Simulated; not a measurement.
# F2, a composed functional: a self-consistent calculation at fixed positions

Program: an electronic-structure code (development build), plane waves with its own PAW datasets. The system is an isolated atom, molecule or cluster in a periodic box.

## Input

Lengths are in Å, energies in eV and positions fractional. Keys for the starting density, mixing and convergence are left out.

```yaml
crystal:
  lattice:
    - [8.156457, 0.0, 0.0]
    - [0.0, 8.156457, 0.0]
    - [0.0, 0.0, 8.156457]
  atoms:
    - { symbol: F, position: [0.5, 0.5, 0.43722154], spin: 2.0 }
    - { symbol: F, position: [0.5, 0.5, 0.56277846] }
kpoints:
  mp_grid: { grid: [1, 1, 1], shift: [0, 0, 0] }
magnetization:
  spin_polarized: true
scf:
  occupations: { method: gaussian, width: 0.0951 }
hamiltonian:
  pseudopotentials: { kind: paw }
  xc: { preset: r2scan0, exx: 0.29 }
basis:
  ecutwfc: 500
```

## Result

- Free energy: -1606.9157 eV per cell, -803.4579 eV per atom (its zero depends on the PAW datasets)
- Valence electrons: 14
- k-points at the start of the run: 1
- Spin: collinear, with every site's spin moment under 0.01 μB

Electrons near each atom are the smooth valence density's integral over a sphere (radii in Å: F 0.96). The spheres may overlap, only waves up to 11 Å⁻¹ are summed, and the values aren't ionic charges.

| Atom | Electrons |
|---|---|
| F 1 | 8.17 |
| F 2 | 8.17 |

Long-wave Fourier components of the smooth valence density, as its integral over the cell times exp(-iG·r), in electrons:

| h k l | d, Å | Re | Im |
|---|---|---|---|
| 0 0 1 | 8.156 | -12.4 | 0.00 |
| 0 1 0 | 8.156 | -13.5 | 0.00 |
| 1 0 0 | 8.156 | -13.5 | 0.00 |
| 0 1 1 | 5.768 | 11.9 | 0.00 |
| 0 1 -1 | 5.768 | 11.9 | 0.00 |
| 1 0 1 | 5.768 | 11.9 | 0.00 |
| 1 0 -1 | 5.768 | 11.9 | 0.00 |
| 1 1 0 | 5.768 | 12.9 | 0.00 |
| 1 -1 0 | 5.768 | 12.9 | 0.00 |
| 1 1 1 | 4.709 | -11.5 | 0.00 |
| 1 1 -1 | 4.709 | -11.5 | 0.00 |
| 1 -1 1 | 4.709 | -11.5 | 0.00 |
| 1 -1 -1 | 4.709 | -11.5 | 0.00 |
| 0 0 2 | 4.078 | 8.29 | 0.00 |

This state isn't known to be the ground state.
